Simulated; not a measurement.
# AlPO4, r2SCAN: a self-consistent calculation at fixed positions

Program: an electronic-structure code (development build), plane waves with its own PAW datasets. The cell is a known structure type with other elements put in, at an estimated volume. It was generated, and needn't be a real material.

## Input

Lengths are in Å, energies in eV and positions fractional. Keys for the starting density, mixing and convergence are left out.

```yaml
crystal:
  lattice:
    - [-2.438735, 2.438735, 3.304735]
    - [2.438735, -2.438735, 3.304735]
    - [2.438735, 2.438735, -3.304735]
  atoms:
    - { symbol: Al, position: [0.0, 0.0, 0.0] }
    - { symbol: P, position: [0.25, 0.75, 0.5] }
    - { symbol: O, position: [0.389, 0.35, 0.503] }
    - { symbol: O, position: [0.65, 0.153, 0.039] }
    - { symbol: O, position: [0.847, 0.886, 0.497] }
    - { symbol: O, position: [0.114, 0.611, 0.961] }
kpoints:
  mp_grid: { grid: [5, 5, 5], shift: [0.5, 0.5, 0.5] }
magnetization:
  spin_polarized: false
scf:
  occupations: { method: gaussian, width: 0.0963 }
  lower_state_search: "off"
hamiltonian:
  pseudopotentials: { kind: paw }
  xc: r2scan
basis:
  ecutwfc: 500
```

## Result

- Free energy: -3569.2598 eV per cell, -594.8766 eV per atom (its zero depends on the PAW datasets)
- Energy extrapolated to zero smearing: -3569.2598 eV per cell
- Valence electrons: 32
- k-points at the start of the run: 21
- Spin: not polarised

Electrons near each atom are the smooth valence density's integral over a sphere (radii in Å: Al 1.40, P 1.39, O 0.95). The spheres may overlap, only waves up to 11 Å⁻¹ are summed, and the values aren't ionic charges.

| Atom | Electrons |
|---|---|
| Al 1 | 3.00 |
| P 2 | 4.19 |
| O 3 | 5.49 |
| O 4 | 5.49 |
| O 5 | 5.49 |
| O 6 | 5.49 |

Long-wave Fourier components of the smooth valence density, as the integral over the cell of the density times exp(-iG·r), in electrons:

| h k l | d, Å | Re | Im |
|---|---|---|---|
| 0 1 0 | 3.925 | 0.70 | 0.61 |
| 0 1 -1 | 3.925 | 0.70 | -0.61 |
| 1 0 0 | 3.925 | 0.70 | -0.61 |
| 1 0 -1 | 3.925 | 0.70 | 0.61 |
| 0 0 1 | 3.449 | -1.43 | 0.00 |
| 1 -1 0 | 3.449 | -1.43 | 0.00 |
| 1 1 -1 | 3.305 | 0.44 | 0.00 |
| 1 -1 1 | 2.439 | -13.7 | 0.00 |
| 1 -1 -1 | 2.439 | -13.7 | 0.00 |
| 2 0 -1 | 2.386 | 0.91 | -14.4 |
| 0 2 -1 | 2.386 | 0.91 | -14.4 |
| 1 1 0 | 2.386 | 0.91 | 14.4 |
| 1 1 -2 | 2.386 | 0.91 | 14.4 |
| 0 1 1 | 2.071 | -2.08 | -1.42 |

This state isn't known to be the ground state.
